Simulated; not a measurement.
# Pb2Tl4Zr2S8, PBE: a self-consistent calculation at fixed positions

Program: an electronic-structure code (development build), plane waves with its own PAW datasets. The cell is strained, with displaced atoms. It was generated, and needn't be a real material.

## Input

Lengths are in Å, energies in eV and positions fractional. Keys for the starting density, mixing and convergence are left out.

```yaml
crystal:
  lattice:
    - [-0.022212, 8.230524, -0.098286]
    - [7.740995, -4.136158, -0.006345]
    - [2.254864, 0.070368, -6.508776]
  atoms:
    - { symbol: Pb, position: [0.616643, 0.000274, 0.74921] }
    - { symbol: Pb, position: [0.347504, 0.976676, 0.26223] }
    - { symbol: Tl, position: [0.641132, 0.515359, 0.740564] }
    - { symbol: Tl, position: [0.111592, 0.506577, 0.72252] }
    - { symbol: Tl, position: [0.401788, 0.524426, 0.208513] }
    - { symbol: Tl, position: [0.876694, 0.524204, 0.253636] }
    - { symbol: Zr, position: [0.126826, 0.992696, 0.744709] }
    - { symbol: Zr, position: [0.885, 0.985126, 0.244471] }
    - { symbol: S, position: [0.197183, 0.204005, 0.002775] }
    - { symbol: S, position: [0.008415, 0.821193, 0.485709] }
    - { symbol: S, position: [0.809167, 0.813356, 0.008576] }
    - { symbol: S, position: [0.997734, 0.214721, 0.513543] }
    - { symbol: S, position: [0.454795, 0.193792, 0.551431] }
    - { symbol: S, position: [0.257797, 0.815748, 0.942614] }
    - { symbol: S, position: [0.538131, 0.785972, 0.476275] }
    - { symbol: S, position: [0.760031, 0.216294, 0.047953] }
kpoints:
  mp_grid: { grid: [3, 3, 3], shift: [0.5, 0.0, 0.5] }
magnetization:
  spin_polarized: false
scf:
  occupations: { method: fermi_dirac }
  lower_state_search: "off"
hamiltonian:
  pseudopotentials: { kind: paw }
  xc: pbe
basis:
  ecutwfc: 420
```

## Result

- Free energy: -85186.5361 eV per cell, -5324.1585 eV per atom (its zero depends on the PAW datasets)
- Energy extrapolated to zero smearing: -85186.5355 eV per cell
- Valence electrons: 152
- k-points at the start of the run: 14
- Spin: not polarised

Electrons near each atom are the smooth valence density's integral over a sphere (radii in Å: Pb 1.40, Tl 1.40, Zr 1.40, S 1.32). The spheres may overlap, only waves up to 11 Å⁻¹ are summed, and the values aren't ionic charges.

| Atom | Electrons |
|---|---|
| Pb 1 | 11.92 |
| Pb 2 | 11.90 |
| Tl 3 | 11.16 |
| Tl 4 | 11.17 |
| Tl 5 | 11.14 |
| Tl 6 | 11.17 |
| Zr 7 | 9.98 |
| Zr 8 | 9.99 |
| S 9 | 5.31 |
| S 10 | 5.49 |
| S 11 | 5.44 |
| S 12 | 5.24 |
| S 13 | 5.33 |
| S 14 | 5.40 |
| S 15 | 5.27 |
| S 16 | 5.21 |

Long-wave Fourier components of the smooth valence density, as its integral over the cell times exp(-iG·r), in electrons:

| h k l | d, Å | Re | Im |
|---|---|---|---|
| 0 1 0 | 7.285 | 12.9 | 7.31 |
| 1 -1 0 | 7.205 | 1.25 | -4.26 |
| 1 0 0 | 7.126 | 3.17 | 0.00 |
| 0 0 1 | 6.491 | -1.10 | 1.00 |
| 0 1 1 | 5.930 | 3.34 | -0.12 |
| 1 0 1 | 5.310 | 0.04 | -0.97 |
| 1 -1 -1 | 5.212 | 3.07 | 6.15 |
| 1 -1 1 | 4.510 | 0.83 | -2.43 |
| 1 0 -1 | 4.411 | 0.18 | 1.65 |
| 1 -2 0 | 4.207 | -4.67 | -2.92 |
| 0 1 -1 | 4.199 | -3.91 | -0.66 |
| 1 1 0 | 4.159 | -1.22 | -5.98 |
| 2 -1 0 | 4.114 | -0.70 | -0.09 |
| 1 1 1 | 4.101 | 1.83 | -2.89 |

This state isn't known to be the ground state.
